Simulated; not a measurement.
# NiEr2, LDA: a self-consistent calculation at fixed positions

Program: an electronic-structure code (development build), plane waves with its own PAW datasets. The system is an isolated atom, molecule or cluster in a periodic box.

## Input

Lengths are in Å, energies in eV and positions fractional. Keys for the starting density, mixing and convergence are left out.

```yaml
crystal:
  lattice:
    - [12.75463, 0.0, 0.0]
    - [0.0, 12.75463, 0.0]
    - [0.0, 0.0, 12.75463]
  atoms:
    - { symbol: Ni, position: [0.5, 0.5, 0.5] }
    - { symbol: Er, position: [0.5, 0.316416357, 0.365049265] }
    - { symbol: Er, position: [0.5, 0.316416357, 0.634950735] }
kpoints:
  mp_grid: { grid: [1, 1, 1], shift: [0.0, 0.0, 0.0] }
magnetization:
  spin_polarized: false
scf:
  occupations: { method: fermi_dirac, width: 0.0439 }
  lower_state_search: "off"
hamiltonian:
  pseudopotentials: { kind: paw }
  xc: lda
basis:
  ecutwfc: 420
```

## Result

- Free energy: -29488.8764 eV per cell, -9829.6255 eV per atom (its zero depends on the PAW datasets)
- Energy extrapolated to zero smearing: -29488.5852 eV per cell
- Valence electrons: 62
- k-points at the start of the run: 1
- Spin: not polarised

Electrons near each atom are the smooth valence density's integral over a sphere (radii in Å: Ni 1.38, Er 1.40). The spheres may overlap, only waves up to 11 Å⁻¹ are summed, and the values aren't ionic charges.

| Atom | Electrons |
|---|---|
| Ni 1 | 17.15 |
| Er 2 | 19.95 |
| Er 3 | 19.95 |

Long-wave Fourier components of the smooth valence density, as its integral over the cell times exp(-iG·r), in electrons:

| h k l | d, Å | Re | Im |
|---|---|---|---|
| 0 0 1 | 12.755 | -46.1 | 0.00 |
| 0 1 0 | 12.755 | -35.1 | -38.7 |
| 1 0 0 | 12.755 | -60.3 | 0.00 |
| 0 1 1 | 9.019 | 28.7 | 25.0 |
| 0 1 -1 | 9.019 | 28.7 | 25.0 |
| 1 0 1 | 9.019 | 44.9 | 0.00 |
| 1 0 -1 | 9.019 | 44.9 | 0.00 |
| 1 1 0 | 9.019 | 34.2 | 37.6 |
| 1 -1 0 | 9.019 | 34.2 | -37.6 |
| 1 1 1 | 7.364 | -28.0 | -24.4 |
| 1 1 -1 | 7.364 | -28.0 | -24.4 |
| 1 -1 1 | 7.364 | -28.0 | 24.4 |
| 1 -1 -1 | 7.364 | -28.0 | 24.4 |
| 0 0 2 | 6.377 | 12.5 | 0.00 |

This state isn't known to be the ground state.
